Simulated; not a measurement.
# Yb2Co4, PBE: a self-consistent calculation at fixed positions

Program: an electronic-structure code (development build), plane waves with its own PAW datasets. The cell is a known structure type with other elements put in, at an estimated volume. It was generated, and needn't be a real material.

## Input

Lengths are in Å, energies in eV and positions fractional. Keys for the starting density, mixing and convergence are left out.

```yaml
crystal:
  lattice:
    - [0.0, 3.483178, 3.483178]
    - [3.483178, 0.0, 3.483178]
    - [3.483178, 3.483178, 0.0]
  atoms:
    - { symbol: Yb, position: [0.0, 0.0, 0.0], spin: 1, spin_axis: [0.53452, 0.80178, 0.26726] }
    - { symbol: Yb, position: [0.25, 0.25, 0.25], spin: 1, spin_axis: [-0.8165, -0.40825, 0.40825] }
    - { symbol: Co, position: [0.625, 0.625, 0.625], spin: 3, spin_axis: [0.53452, 0.80178, 0.26726] }
    - { symbol: Co, position: [0.125, 0.625, 0.625], spin: 3, spin_axis: [-0.8165, -0.40825, 0.40825] }
    - { symbol: Co, position: [0.625, 0.625, 0.125], spin: 3, spin_axis: [0.53452, 0.80178, 0.26726] }
    - { symbol: Co, position: [0.625, 0.125, 0.625], spin: 3, spin_axis: [-0.8165, -0.40825, 0.40825] }
kpoints:
  mp_grid: { grid: [5, 5, 5], shift: [0.0, 0.0, 0.0] }
magnetization:
  noncollinear: true
  spin_orbit: false
scf:
  occupations: { method: fermi_dirac, width: 0.0134 }
hamiltonian:
  pseudopotentials: { kind: paw }
  xc: pbe
basis:
  ecutwfc: 420
```

## Result

- Free energy: -48094.9485 eV per cell, -8015.8247 eV per atom (its zero depends on the PAW datasets)
- Energy extrapolated to zero smearing: -48094.9431 eV per cell
- Valence electrons: 116
- k-points at the start of the run: 18
- Spin: spinor wavefunctions
- Total spin moment of the cell: about (-1.9, 2.7, 4.7) μB

Electrons near each atom are the smooth valence density's integral over a sphere (radii in Å: Yb 1.40, Co 1.39). The spheres may overlap, only waves up to 11 Å⁻¹ are summed, and the values aren't ionic charges. The spin moments are the program's own, under a smooth weight round each atom that overlaps its neighbours', so an atom can show some of a neighbour's spin and they needn't add up to the total.

| Atom | Electrons | Spin moment (x, y, z), μB |
|---|---|---|
| Yb 1 | 22.23 | -0.09, 0.12, 0.20 |
| Yb 2 | 22.23 | -0.09, 0.12, 0.20 |
| Co 3 | 17.00 | -0.47, 0.65, 1.12 |
| Co 4 | 17.00 | -0.47, 0.65, 1.12 |
| Co 5 | 17.00 | -0.47, 0.65, 1.12 |
| Co 6 | 17.00 | -0.47, 0.65, 1.12 |

Long-wave Fourier components of the smooth valence density, as its integral over the cell times exp(-iG·r), in electrons:

| h k l | d, Å | Re | Im |
|---|---|---|---|
| 1 1 1 | 4.022 | -1.13 | -1.13 |
| 0 1 0 | 4.022 | -1.13 | 1.13 |
| 1 0 0 | 4.022 | -1.13 | 1.13 |
| 0 0 1 | 4.022 | -1.13 | 1.13 |
| 0 1 -1 | 2.463 | 28.6 | 0.00 |
| 1 0 -1 | 2.463 | 28.6 | 0.00 |
| 1 1 2 | 2.463 | 28.6 | 0.00 |
| 1 2 1 | 2.463 | 28.6 | 0.00 |
| 1 -1 0 | 2.463 | 28.6 | 0.00 |
| 2 1 1 | 2.463 | 28.6 | 0.00 |
| 0 2 1 | 2.100 | 26.5 | 26.5 |
| 1 2 0 | 2.100 | 26.5 | 26.5 |
| 1 2 2 | 2.100 | 26.5 | -26.5 |
| 1 -1 1 | 2.100 | 26.5 | -26.5 |

This state isn't known to be the ground state.
